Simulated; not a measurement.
# Mg4O4H4F4, a composed functional: a self-consistent calculation at fixed positions

Program: an electronic-structure code (development build), plane waves with its own PAW datasets. The cell matches entry 9015333 of the Crystallography Open Database, at 1.021 times its volume per atom.

## Input

Lengths are in Å, energies in eV and positions fractional. Keys for the starting density, mixing and convergence are left out.

```yaml
crystal:
  lattice:
    - [10.201289, 0.0, 0.0]
    - [0.0, 3.093952, 0.0]
    - [0.0, 0.0, 4.708953]
  atoms:
    - { symbol: Mg, position: [0.1322, 0.75, 0.5109] }
    - { symbol: Mg, position: [0.3678, 0.25, 0.0109] }
    - { symbol: Mg, position: [0.6322, 0.75, 0.9891] }
    - { symbol: Mg, position: [0.8678, 0.25, 0.4891] }
    - { symbol: O, position: [0.4517, 0.75, 0.7816] }
    - { symbol: O, position: [0.0483, 0.25, 0.2816] }
    - { symbol: O, position: [0.9517, 0.75, 0.7184] }
    - { symbol: O, position: [0.5483, 0.25, 0.2184] }
    - { symbol: H, position: [0.9247, 0.75, 0.916] }
    - { symbol: H, position: [0.5753, 0.25, 0.416] }
    - { symbol: H, position: [0.4247, 0.75, 0.584] }
    - { symbol: H, position: [0.0753, 0.25, 0.084] }
    - { symbol: F, position: [0.2047, 0.25, 0.7473] }
    - { symbol: F, position: [0.2953, 0.75, 0.2473] }
    - { symbol: F, position: [0.7047, 0.25, 0.7527] }
    - { symbol: F, position: [0.7953, 0.75, 0.2527] }
kpoints:
  mp_grid: { grid: [2, 6, 4], shift: [0.0, 0.5, 0.5] }
magnetization:
  spin_polarized: false
scf:
  occupations: { method: fermi_dirac }
  lower_state_search: "off"
hamiltonian:
  pseudopotentials: { kind: paw }
  xc: { exchange: rpw86, correlation: pbe }
basis:
  ecutwfc: 420
```

## Result

- Free energy: -13371.0573 eV per cell, -835.6911 eV per atom (its zero depends on the PAW datasets)
- Energy extrapolated to zero smearing: -13371.0573 eV per cell
- Valence electrons: 96
- k-points at the start of the run: 12
- Spin: not polarised

Electrons near each atom are the smooth valence density's integral over a sphere (radii in Å: Mg 1.40, O 0.95, H 0.66, F 0.96). The spheres may overlap, only waves up to 11 Å⁻¹ are summed, and the values aren't ionic charges.

| Atom | Electrons |
|---|---|
| Mg 1 | 9.62 |
| Mg 2 | 9.62 |
| Mg 3 | 9.62 |
| Mg 4 | 9.62 |
| O 5 | 5.92 |
| O 6 | 5.92 |
| O 7 | 5.92 |
| O 8 | 5.92 |
| H 9 | 1.04 |
| H 10 | 1.04 |
| H 11 | 1.04 |
| H 12 | 1.04 |
| F 13 | 6.75 |
| F 14 | 6.75 |
| F 15 | 6.75 |
| F 16 | 6.75 |

Long-wave Fourier components of the smooth valence density, as its integral over the cell times exp(-iG·r), in electrons:

| h k l | d, Å | Re | Im |
|---|---|---|---|
| 2 0 0 | 5.101 | -4.79 | 0.00 |
| 1 0 1 | 4.275 | -23.8 | 0.00 |
| 1 0 -1 | 4.275 | -23.8 | 0.00 |
| 2 0 1 | 3.460 | 2.59 | 0.00 |
| 2 0 -1 | 3.460 | -2.59 | 0.00 |
| 3 0 1 | 2.757 | 20.2 | 0.00 |
| 3 0 -1 | 2.757 | 20.2 | 0.00 |
| 2 1 0 | 2.645 | 4.73 | 0.00 |
| 2 -1 0 | 2.645 | -4.73 | 0.00 |
| 0 1 1 | 2.586 | 1.42 | 0.00 |
| 0 1 -1 | 2.586 | -1.42 | 0.00 |
| 4 0 0 | 2.550 | -12.6 | 0.00 |
| 1 1 1 | 2.506 | -18.6 | 0.00 |
| 1 1 -1 | 2.506 | -18.6 | 0.00 |

This state isn't known to be the ground state.
